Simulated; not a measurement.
# Pt3Er3Sn3, r2SCAN: a self-consistent calculation at fixed positions

Program: an electronic-structure code (development build), plane waves with its own PAW datasets. The cell is a known structure type with other elements put in, at an estimated volume. It was generated, and needn't be a real material.

## Input

Lengths are in Å, energies in eV and positions fractional. Keys for the starting density, mixing and convergence are left out.

```yaml
crystal:
  lattice:
    - [7.455577, 0.0, 0.0]
    - [-3.727788, 6.456722, 0.0]
    - [0.0, 0.0, 3.98609]
  atoms:
    - { symbol: Pt, position: [0.3333, 0.6667, 0.0] }
    - { symbol: Pt, position: [0.6667, 0.3333, 0.0] }
    - { symbol: Er, position: [0.605, 0.0, 0.5] }
    - { symbol: Er, position: [0.395, 0.395, 0.5] }
    - { symbol: Er, position: [0.0, 0.605, 0.5] }
    - { symbol: Pt, position: [0.0, 0.0, 0.5] }
    - { symbol: Sn, position: [0.265, 0.0, 0.0] }
    - { symbol: Sn, position: [0.735, 0.735, 0.0] }
    - { symbol: Sn, position: [0.0, 0.265, 0.0] }
kpoints:
  mp_grid: { grid: [3, 3, 5], shift: [0.0, 0.0, 0.0] }
magnetization:
  spin_polarized: false
scf:
  occupations: { method: fermi_dirac, width: 0.0381 }
  lower_state_search: standard
hamiltonian:
  pseudopotentials: { kind: paw }
  xc: r2scan
basis:
  ecutwfc: 500
```

## Result

- Free energy: -92025.4740 eV per cell, -10225.0527 eV per atom (its zero depends on the PAW datasets)
- Energy extrapolated to zero smearing: -92025.3037 eV per cell
- Valence electrons: 162
- k-points at the start of the run: 23 (the crystal's symmetry wasn't imposed)
- Spin: not polarised

Electrons near each atom are the smooth valence density's integral over a sphere (radii in Å: Pt 1.40, Er 1.40, Sn 1.40). The spheres may overlap, only waves up to 11 Å⁻¹ are summed, and the values aren't ionic charges.

| Atom | Electrons |
|---|---|
| Pt 1 | 17.11 |
| Pt 2 | 17.11 |
| Er 3 | 20.02 |
| Er 4 | 20.02 |
| Er 5 | 20.02 |
| Pt 6 | 17.16 |
| Sn 7 | 12.40 |
| Sn 8 | 12.40 |
| Sn 9 | 12.40 |

Long-wave Fourier components of the smooth valence density, as its integral over the cell times exp(-iG·r), in electrons:

| h k l | d, Å | Re | Im |
|---|---|---|---|
| 0 1 0 | 6.457 | -1.55 | 0.00 |
| 1 0 0 | 6.457 | -1.55 | 0.00 |
| 1 -1 0 | 6.457 | -1.56 | 0.00 |
| 0 0 1 | 3.986 | -7.17 | 0.00 |
| 1 1 0 | 3.728 | 5.65 | 15.2 |
| 1 -2 0 | 3.728 | 5.65 | 15.2 |
| 2 -1 0 | 3.728 | 5.65 | -15.2 |
| 0 1 1 | 3.392 | -7.91 | 0.00 |
| 0 1 -1 | 3.392 | -7.92 | 0.00 |
| 1 0 1 | 3.392 | -7.91 | 0.00 |
| 1 0 -1 | 3.392 | -7.91 | 0.00 |
| 1 -1 1 | 3.392 | -7.92 | 0.00 |
| 1 -1 -1 | 3.392 | -7.92 | 0.00 |
| 0 2 0 | 3.228 | 14.3 | 0.00 |

This state isn't known to be the ground state.
